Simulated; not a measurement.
# Cd2Ge2Li4S8, a composed functional: a self-consistent calculation at fixed positions

Program: an electronic-structure code (development build), plane waves with its own PAW datasets. The cell is strained, with displaced atoms. It was generated, and needn't be a real material.

## Input

Lengths are in Å, energies in eV and positions fractional. Keys for the starting density, mixing and convergence are left out.

```yaml
crystal:
  lattice:
    - [8.016664, -0.005159, -0.000126]
    - [-0.004567, 6.780241, 0.043562]
    - [-0.000103, 0.040503, 6.420632]
  atoms:
    - { symbol: Cd, position: [0.966317, 0.865964, 0.361409] }
    - { symbol: Cd, position: [0.498825, 0.116149, 0.88446] }
    - { symbol: Ge, position: [0.488145, 0.852479, 0.35045] }
    - { symbol: Ge, position: [0.019576, 0.186156, 0.88696] }
    - { symbol: Li, position: [0.746336, 0.65853, 0.852847] }
    - { symbol: Li, position: [0.740568, 0.340861, 0.362349] }
    - { symbol: Li, position: [0.241611, 0.636947, 0.843975] }
    - { symbol: Li, position: [0.276563, 0.338152, 0.340668] }
    - { symbol: S, position: [0.010557, 0.866603, 0.759269] }
    - { symbol: S, position: [0.512388, 0.114667, 0.23454] }
    - { symbol: S, position: [0.706751, 0.699589, 0.289977] }
    - { symbol: S, position: [0.755135, 0.358316, 0.735009] }
    - { symbol: S, position: [0.250003, 0.660065, 0.243414] }
    - { symbol: S, position: [0.206019, 0.311114, 0.746329] }
    - { symbol: S, position: [0.502099, 0.836764, 0.739347] }
    - { symbol: S, position: [0.986188, 0.202393, 0.206031] }
kpoints:
  mp_grid: { grid: [3, 3, 3], shift: [0.5, 0.0, 0.5] }
magnetization:
  spin_polarized: false
scf:
  occupations: { method: fermi_dirac, width: 0.0145 }
  lower_state_search: "off"
hamiltonian:
  pseudopotentials: { kind: paw }
  xc: { exchange: b88, correlation: pbe }
basis:
  ecutwfc: 420
```

## Result

- Free energy: -33229.9139 eV per cell, -2076.8696 eV per atom (its zero depends on the PAW datasets)
- Energy extrapolated to zero smearing: -33229.9139 eV per cell
- Valence electrons: 128
- k-points at the start of the run: 14
- Spin: not polarised

Electrons near each atom are the smooth valence density's integral over a sphere (radii in Å: Cd 1.40, Ge 1.40, Li 1.40, S 1.32). The spheres may overlap, only waves up to 11 Å⁻¹ are summed, and the values aren't ionic charges.

| Atom | Electrons |
|---|---|
| Cd 1 | 18.75 |
| Cd 2 | 19.11 |
| Ge 3 | 13.64 |
| Ge 4 | 13.65 |
| Li 5 | 2.89 |
| Li 6 | 2.80 |
| Li 7 | 2.78 |
| Li 8 | 2.74 |
| S 9 | 5.33 |
| S 10 | 5.85 |
| S 11 | 5.56 |
| S 12 | 5.28 |
| S 13 | 5.27 |
| S 14 | 5.67 |
| S 15 | 5.56 |
| S 16 | 5.55 |

Long-wave Fourier components of the smooth valence density, as the integral over the cell of the density times exp(-iG·r), in electrons:

| h k l | d, Å | Re | Im |
|---|---|---|---|
| 1 0 0 | 8.017 | -0.76 | 1.92 |
| 0 1 0 | 6.780 | 34.4 | 0.17 |
| 0 0 1 | 6.420 | 4.09 | -3.09 |
| 1 -1 0 | 5.180 | -1.91 | 1.83 |
| 1 1 0 | 5.173 | -9.04 | 1.01 |
| 1 0 -1 | 5.011 | -8.95 | -1.08 |
| 1 0 1 | 5.011 | -2.23 | -8.23 |
| 0 1 1 | 4.692 | 29.0 | -30.5 |
| 0 1 -1 | 4.632 | -23.8 | -24.0 |
| 1 -1 -1 | 4.051 | -11.8 | 7.72 |
| 1 1 1 | 4.048 | -2.22 | -9.32 |
| 1 -1 1 | 4.012 | -5.94 | -4.59 |
| 1 1 -1 | 4.009 | -12.5 | 3.25 |
| 2 0 0 | 4.008 | 43.6 | 1.32 |

This state isn't known to be the ground state.
